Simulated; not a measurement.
# Cu2Ge2La2, PBE: a self-consistent calculation at fixed positions

Program: an electronic-structure code (development build), plane waves with its own PAW datasets. The cell is a known structure type with other elements put in, at an estimated volume. It was generated, and needn't be a real material.

## Input

Lengths are in Å, energies in eV and positions fractional. Keys for the starting density, mixing and convergence are left out.

```yaml
crystal:
  lattice:
    - [4.311737, 0.0, 0.0]
    - [-2.155868, 3.734078, 0.0]
    - [0.0, 0.0, 7.934356]
  atoms:
    - { symbol: Cu, position: [0.3333, 0.6667, 0.25] }
    - { symbol: Cu, position: [0.6666, 0.3333, 0.75] }
    - { symbol: Ge, position: [0.3333, 0.6667, 0.75] }
    - { symbol: Ge, position: [0.6666, 0.3333, 0.25] }
    - { symbol: La, position: [0.0, 0.0, 0.0] }
    - { symbol: La, position: [0.0, 0.0, 0.5] }
kpoints:
  mp_grid: { grid: [5, 5, 3], shift: [0.0, 0.0, 0.5] }
magnetization:
  spin_polarized: false
scf:
  occupations: { method: fermi_dirac }
  lower_state_search: "off"
hamiltonian:
  pseudopotentials: { kind: paw }
  xc: pbe
basis:
  ecutwfc: 420
```

## Result

- Free energy: -34344.4787 eV per cell, -5724.0798 eV per atom (its zero depends on the PAW datasets)
- Energy extrapolated to zero smearing: -34344.4473 eV per cell
- Valence electrons: 88
- k-points at the start of the run: 18
- Spin: not polarised

Electrons near each atom are the smooth valence density's integral over a sphere (radii in Å: Cu 1.40, Ge 1.40, La 1.40). The spheres may overlap, only waves up to 11 Å⁻¹ are summed, and the values aren't ionic charges.

| Atom | Electrons |
|---|---|
| Cu 1 | 18.64 |
| Cu 2 | 18.64 |
| Ge 3 | 13.15 |
| Ge 4 | 13.15 |
| La 5 | 8.33 |
| La 6 | 8.33 |

Long-wave Fourier components of the smooth valence density, as its integral over the cell times exp(-iG·r), in electrons:

| h k l | d, Å | Re | Im |
|---|---|---|---|
| 0 0 2 | 3.967 | -42.8 | 0.00 |
| 0 1 0 | 3.734 | -15.8 | 0.00 |
| 1 0 0 | 3.734 | -15.8 | -0.01 |
| 1 -1 0 | 3.734 | -15.8 | -0.01 |
| 0 1 1 | 3.379 | 8.51 | 0.00 |
| 0 1 -1 | 3.379 | -8.51 | 0.00 |
| 1 0 1 | 3.379 | -8.51 | 0.00 |
| 1 0 -1 | 3.379 | 8.51 | 0.00 |
| 1 -1 1 | 3.379 | 8.51 | 0.00 |
| 1 -1 -1 | 3.379 | -8.51 | 0.00 |
| 0 1 2 | 2.719 | 29.6 | 0.00 |
| 0 1 -2 | 2.719 | 29.6 | 0.00 |
| 1 -1 2 | 2.719 | 29.6 | 0.01 |
| 1 -1 -2 | 2.719 | 29.6 | 0.01 |

This state isn't known to be the ground state.
